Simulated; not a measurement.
# Ho2B4C3, r2SCAN: a self-consistent calculation at fixed positions

Program: an electronic-structure code (development build), plane waves with its own PAW datasets. The cell is a crystal's, with a point defect. It was generated, and needn't be a real material.

## Input

Lengths are in Å, energies in eV and positions fractional. Keys for the starting density, mixing and convergence are left out.

```yaml
crystal:
  lattice:
    - [5.433816, -0.003191, -8.0e-05]
    - [-0.003191, 5.422516, -0.001143]
    - [-5.3e-05, -0.000757, 3.597827]
  atoms:
    - { symbol: Ho, position: [0.993492, 0.997821, 0.006204] }
    - { symbol: Ho, position: [0.498903, 0.513174, 0.058809] }
    - { symbol: B, position: [0.373584, 0.834216, 0.4952] }
    - { symbol: B, position: [0.150258, 0.352905, 0.462899] }
    - { symbol: B, position: [0.612281, 0.135588, 0.579337] }
    - { symbol: B, position: [0.859, 0.580256, 0.46975] }
    - { symbol: C, position: [0.332934, 0.145789, 0.497077] }
    - { symbol: C, position: [0.843094, 0.323752, 0.48588] }
    - { symbol: C, position: [0.653456, 0.864628, 0.513565] }
kpoints:
  mp_grid: { grid: [4, 4, 5], shift: [0.0, 0.5, 0.0] }
magnetization:
  spin_polarized: false
scf:
  occupations: { method: fermi_dirac }
  lower_state_search: standard
hamiltonian:
  pseudopotentials: { kind: paw }
  xc: r2scan
total_charge: -2
basis:
  ecutwfc: 500
```

## Result

- Free energy: -24011.7266 eV per cell, -2667.9696 eV per atom (its zero depends on the PAW datasets)
- Energy extrapolated to zero smearing: -24011.3893 eV per cell
- Valence electrons: 68
- k-points at the start of the run: 40
- Spin: not polarised

Electrons near each atom are the smooth valence density's integral over a sphere (radii in Å: Ho 1.40, B 1.15, C 1.06). The spheres may overlap, only waves up to 11 Å⁻¹ are summed, and the values aren't ionic charges.

| Atom | Electrons |
|---|---|
| Ho 1 | 19.21 |
| Ho 2 | 19.34 |
| B 3 | 3.40 |
| B 4 | 3.46 |
| B 5 | 3.95 |
| B 6 | 3.45 |
| C 7 | 4.35 |
| C 8 | 4.44 |
| C 9 | 4.28 |

Long-wave Fourier components of the smooth valence density, as its integral over the cell times exp(-iG·r), in electrons:

| h k l | d, Å | Re | Im |
|---|---|---|---|
| 1 0 0 | 5.434 | -2.42 | 2.98 |
| 0 1 0 | 5.423 | 2.11 | -1.86 |
| 1 -1 0 | 3.841 | 26.7 | 2.55 |
| 1 1 0 | 3.836 | 23.9 | -3.51 |
| 0 0 1 | 3.598 | 14.4 | -6.24 |
| 1 0 -1 | 3.000 | 3.00 | -4.47 |
| 1 0 1 | 3.000 | 1.78 | 2.22 |
| 0 1 -1 | 2.998 | -0.98 | -1.84 |
| 0 1 1 | 2.997 | -0.01 | 9.17 |
| 2 0 0 | 2.717 | 21.9 | 3.12 |
| 0 2 0 | 2.711 | 22.4 | -0.01 |
| 1 -1 1 | 2.626 | 26.8 | -4.36 |
| 1 -1 -1 | 2.625 | 26.1 | 6.10 |
| 1 1 -1 | 2.625 | 29.7 | 6.79 |

This state isn't known to be the ground state.
